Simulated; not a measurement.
# Pd2Cd2K2, LDA: a self-consistent calculation at fixed positions

Program: an electronic-structure code (development build), plane waves with its own PAW datasets. The cell is a known structure type with other elements put in, at an estimated volume. It was generated, and needn't be a real material.

## Input

Lengths are in Å, energies in eV and positions fractional. Keys for the starting density, mixing and convergence are left out.

```yaml
crystal:
  lattice:
    - [2.139944, 3.706488, 0.0]
    - [-2.139944, 3.706488, 0.0]
    - [0.0, 0.0, 10.610773]
  atoms:
    - { symbol: Pd, position: [0.3333, 0.3334, 0.25] }
    - { symbol: Pd, position: [0.6666, 0.6667, 0.75] }
    - { symbol: Cd, position: [0.3333, 0.3334, 0.75] }
    - { symbol: Cd, position: [0.6666, 0.6667, 0.25] }
    - { symbol: K, position: [0.0, 0.0, 0.0] }
    - { symbol: K, position: [0.0, 0.0, 0.5] }
kpoints:
  mp_grid: { grid: [5, 5, 2], shift: [0.0, 0.0, 0.5] }
magnetization:
  spin_polarized: false
scf:
  occupations: { method: cold, width: 0.0341 }
  lower_state_search: "off"
hamiltonian:
  pseudopotentials: { kind: paw }
  xc: lda
basis:
  ecutwfc: 420
```

## Result

- Free energy: -32917.0147 eV per cell, -5486.1691 eV per atom (its zero depends on the PAW datasets)
- Energy extrapolated to zero smearing: -32917.0152 eV per cell
- Valence electrons: 94
- k-points at the start of the run: 9
- Spin: not polarised

Electrons near each atom are the smooth valence density's integral over a sphere (radii in Å: Pd 1.40, Cd 1.40, K 1.40). The spheres may overlap, only waves up to 11 Å⁻¹ are summed, and the values aren't ionic charges.

| Atom | Electrons |
|---|---|
| Pd 1 | 17.41 |
| Pd 2 | 17.41 |
| Cd 3 | 19.02 |
| Cd 4 | 19.02 |
| K 5 | 7.83 |
| K 6 | 7.83 |

Long-wave Fourier components of the smooth valence density, as its integral over the cell times exp(-iG·r), in electrons:

| h k l | d, Å | Re | Im |
|---|---|---|---|
| 0 0 2 | 5.305 | -51.8 | 0.00 |
| 0 1 0 | 3.707 | -16.7 | 0.01 |
| 1 0 0 | 3.707 | -16.7 | -0.01 |
| 1 1 0 | 3.707 | -16.7 | 0.00 |
| 0 1 1 | 3.499 | 2.97 | 0.00 |
| 0 1 -1 | 3.499 | -2.97 | 0.00 |
| 1 0 1 | 3.499 | 2.97 | 0.00 |
| 1 0 -1 | 3.499 | -2.97 | 0.00 |
| 1 1 1 | 3.499 | -2.97 | 0.00 |
| 1 1 -1 | 3.499 | 2.97 | 0.00 |
| 0 1 2 | 3.038 | 35.5 | -0.01 |
| 0 1 -2 | 3.038 | 35.5 | -0.01 |
| 1 0 2 | 3.038 | 35.5 | 0.01 |
| 1 0 -2 | 3.038 | 35.5 | 0.01 |

This state isn't known to be the ground state.
